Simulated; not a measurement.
# YbPr, PBE: a self-consistent calculation at fixed positions

Program: an electronic-structure code (development build), plane waves with its own PAW datasets. The cell is a known structure type with other elements put in, then strained and with its atoms displaced. It was generated, and needn't be a real material.

## Input

Lengths are in Å, energies in eV and positions fractional. Keys for the starting density, mixing and convergence are left out.

```yaml
crystal:
  lattice:
    - [3.79656, -0.036604, -0.01947]
    - [-0.036604, 3.638947, 0.086224]
    - [-0.01947, 0.086224, 3.69966]
  atoms:
    - { symbol: Yb, position: [0.500579, 0.508559, 0.488887] }
    - { symbol: Pr, position: [0.008714, 0.95029, 0.982993] }
kpoints:
  mp_grid: { grid: [5, 5, 5], shift: [0.5, 0.0, 0.0] }
magnetization:
  spin_polarized: false
scf:
  occupations: { method: fermi_dirac }
  lower_state_search: "off"
hamiltonian:
  pseudopotentials: { kind: paw }
  xc: pbe
basis:
  ecutwfc: 420
```

## Result

- Free energy: -20728.5039 eV per cell, -10364.2520 eV per atom (its zero depends on the PAW datasets)
- Energy extrapolated to zero smearing: -20728.3034 eV per cell
- Valence electrons: 37
- k-points at the start of the run: 63
- Spin: not polarised

Electrons near each atom are the smooth valence density's integral over a sphere (radii in Å: Yb 1.40, Pr 1.40). The spheres may overlap, only waves up to 11 Å⁻¹ are summed, and the values aren't ionic charges.

| Atom | Electrons |
|---|---|
| Yb 1 | 22.27 |
| Pr 2 | 10.65 |

Long-wave Fourier components of the smooth valence density, as its integral over the cell times exp(-iG·r), in electrons:

| h k l | d, Å | Re | Im |
|---|---|---|---|
| 1 0 0 | 3.796 | -11.1 | -0.34 |
| 0 0 1 | 3.696 | -11.1 | -0.51 |
| 0 1 0 | 3.635 | -11.4 | 3.16 |
| 1 0 -1 | 2.661 | 19.6 | -1.85 |
| 0 1 1 | 2.655 | 19.3 | 2.10 |
| 1 -1 0 | 2.651 | 19.3 | -0.89 |
| 1 0 1 | 2.635 | 19.5 | 1.23 |
| 1 1 0 | 2.600 | 19.1 | 0.28 |
| 0 1 -1 | 2.533 | 18.6 | -0.94 |
| 1 -1 -1 | 2.197 | -10.2 | -1.18 |
| 1 1 1 | 2.154 | -9.99 | 0.91 |
| 1 -1 1 | 2.114 | -9.72 | -2.23 |
| 1 1 -1 | 2.100 | -9.62 | 2.02 |
| 2 0 0 | 1.898 | 13.3 | -0.31 |

This state isn't known to be the ground state.
